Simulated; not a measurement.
# Br2Am2O2, PBE with spin-orbit coupling: a self-consistent calculation at fixed positions

Program: an electronic-structure code (development build), plane waves with its own PAW datasets. The cell is a known structure type with other elements put in, at an estimated volume. It was generated, and needn't be a real material.

## Input

Lengths are in Å, energies in eV and positions fractional. Keys for the starting density, mixing and convergence are left out.

```yaml
crystal:
  lattice:
    - [3.923924, 0.0, 0.0]
    - [0.0, 3.923924, 0.0]
    - [0.0, 0.0, 8.614654]
  atoms:
    - { symbol: Br, position: [0.0, 0.5, 0.67] }
    - { symbol: Br, position: [0.5, 0.0, 0.33] }
    - { symbol: Am, position: [0.0, 0.5, 0.133], spin: 6, spin_axis: [0.37445, -0.92704, -0.01936] }
    - { symbol: Am, position: [0.5, 0.0, 0.867], spin: 6, spin_axis: [0.37445, -0.92704, -0.01936] }
    - { symbol: O, position: [0.0, 0.0, 0.0] }
    - { symbol: O, position: [0.5, 0.5, 0.0] }
kpoints:
  mp_grid: { grid: [5, 5, 2], shift: [0.0, 0.0, 0.5] }
magnetization:
  noncollinear: true
  spin_orbit: true
scf:
  occupations: { method: fermi_dirac }
hamiltonian:
  pseudopotentials: { kind: paw_fr }
  xc: pbe
basis:
  ecutwfc: 420
```

## Result

- Free energy: -38152.0346 eV per cell, -6358.6724 eV per atom (its zero depends on the PAW datasets)
- Energy extrapolated to zero smearing: -38151.9387 eV per cell
- Valence electrons: 60
- k-points at the start of the run: 25
- Spin: spinor wavefunctions
- Total spin moment of the cell: about (0.0, 0.0, -11.4) μB

Electrons near each atom are the smooth valence density's integral over a sphere (radii in Å: Br 1.40, Am 1.40, O 0.95). The spheres may overlap, only waves up to 11 Å⁻¹ are summed, and the values aren't ionic charges. The spin moments are the program's own, under a smooth weight round each atom that overlaps its neighbours', so an atom can show some of a neighbour's spin and they needn't add up to the total.

| Atom | Electrons | Spin moment (x, y, z), μB |
|---|---|---|
| Br 1 | 6.08 | 0.00, 0.00, -0.01 |
| Br 2 | 6.08 | 0.00, 0.00, -0.01 |
| Am 3 | 14.42 | 0.00, 0.00, -4.95 |
| Am 4 | 14.42 | 0.00, 0.00, -4.95 |
| O 5 | 5.78 | 0.00, 0.00, -0.28 |
| O 6 | 5.78 | 0.00, 0.00, -0.28 |

Long-wave Fourier components of the smooth valence density, as the integral over the cell of the density times exp(-iG·r), in electrons:

| h k l | d, Å | Re | Im |
|---|---|---|---|
| 0 0 1 | 8.615 | 26.1 | 0.00 |
| 0 0 2 | 4.307 | 3.35 | 0.00 |
| 0 1 1 | 3.571 | 0.00 | 8.44 |
| 0 1 -1 | 3.571 | 0.00 | -8.44 |
| 1 0 1 | 3.571 | 0.00 | -8.44 |
| 1 0 -1 | 3.571 | 0.00 | 8.44 |
| 0 1 2 | 2.901 | 0.00 | 21.1 |
| 0 1 -2 | 2.901 | 0.00 | -21.1 |
| 1 0 2 | 2.901 | 0.00 | -21.1 |
| 1 0 -2 | 2.901 | 0.00 | 21.1 |
| 0 0 3 | 2.872 | 0.67 | 0.00 |
| 1 1 0 | 2.775 | -12.0 | 0.00 |
| 1 -1 0 | 2.775 | -12.0 | 0.00 |
| 1 1 1 | 2.641 | 0.37 | 0.00 |

This state isn't known to be the ground state. An open f shell has many self-consistent states, and a run often ends in a higher one.
